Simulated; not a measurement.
# Cs2S4Ag6, a composed functional: a self-consistent calculation at fixed positions

Program: an electronic-structure code (development build), plane waves with its own PAW datasets. The cell is a slab in vacuum. It was generated, and needn't be a real material.

## Input

Lengths are in Å, energies in eV and positions fractional. Keys for the starting density, mixing and convergence are left out.

```yaml
crystal:
  lattice:
    - [10.531036, 0.0, 0.0]
    - [0.084114, -9.762721, 0.0]
    - [0.0, 0.0, 18.67021493]
  atoms:
    - { symbol: Cs, position: [0.403267, 0.850877, 0.49978985] }
    - { symbol: Cs, position: [0.811688, 0.987946, 0.49959724] }
    - { symbol: S, position: [0.590322, 0.172451, 0.53763639] }
    - { symbol: S, position: [0.696255, 0.659092, 0.466086] }
    - { symbol: Ag, position: [0.331448, 0.246121, 0.50617037] }
    - { symbol: Ag, position: [0.926344, 0.561283, 0.48902342] }
    - { symbol: Ag, position: [0.527064, 0.493677, 0.49685503] }
    - { symbol: Ag, position: [0.757919, 0.357149, 0.49178685] }
    - { symbol: Ag, position: [0.232221, 0.551354, 0.48243151] }
    - { symbol: Ag, position: [0.038806, 0.283763, 0.51409911] }
    - { symbol: S, position: [0.07894, 0.723962, 0.4552706] }
    - { symbol: S, position: [0.164571, 0.057977, 0.5447294] }
kpoints:
  mp_grid: { grid: [2, 2, 1], shift: [0.0, 0.0, 0.0] }
magnetization:
  spin_polarized: false
scf:
  occupations: { method: fermi_dirac }
  lower_state_search: "off"
hamiltonian:
  pseudopotentials: { kind: paw }
  xc:
    exchange: { pbe: { weight: 1.0, kappa: 1.26, mu: 0.2587 } }
    correlation: pbesol
efield:
  axis: 3
  dipole_correction: true
basis:
  ecutwfc: 420
```

## Result

- Free energy: -60942.3421 eV per cell, -5078.5285 eV per atom (its zero depends on the PAW datasets)
- Energy extrapolated to zero smearing: -60942.2379 eV per cell
- Valence electrons: 156
- k-points at the start of the run: 4
- Spin: not polarised

Electrons near each atom are the smooth valence density's integral over a sphere (radii in Å: Cs 1.40, S 1.32, Ag 1.40). The spheres may overlap, only waves up to 11 Å⁻¹ are summed, and the values aren't ionic charges.

| Atom | Electrons |
|---|---|
| Cs 1 | 6.69 |
| Cs 2 | 6.71 |
| S 3 | 5.09 |
| S 4 | 5.14 |
| Ag 5 | 17.83 |
| Ag 6 | 18.03 |
| Ag 7 | 17.91 |
| Ag 8 | 17.93 |
| Ag 9 | 17.94 |
| Ag 10 | 17.85 |
| S 11 | 5.23 |
| S 12 | 5.08 |

Long-wave Fourier components of the smooth valence density, as its integral over the cell times exp(-iG·r), in electrons:

| h k l | d, Å | Re | Im |
|---|---|---|---|
| 0 0 1 | 18.670 | -152 | -2.18 |
| 1 0 0 | 10.531 | 7.83 | -5.34 |
| 0 1 0 | 9.763 | -50.5 | -28.1 |
| 0 0 2 | 9.335 | 143 | 4.22 |
| 1 0 1 | 9.172 | -5.92 | 4.00 |
| 1 0 -1 | 9.172 | -9.13 | 6.29 |
| 0 1 1 | 8.651 | 57.1 | 34.6 |
| 0 1 -1 | 8.651 | 43.2 | 21.3 |
| 1 1 0 | 7.190 | -4.66 | -5.05 |
| 1 -1 0 | 7.129 | -2.43 | -5.62 |
| 1 0 2 | 6.986 | 3.71 | -2.58 |
| 1 0 -2 | 6.986 | 9.67 | -6.63 |
| 0 1 2 | 6.747 | -61.9 | -39.9 |
| 0 1 -2 | 6.747 | -36.2 | -15.1 |

This state isn't known to be the ground state.
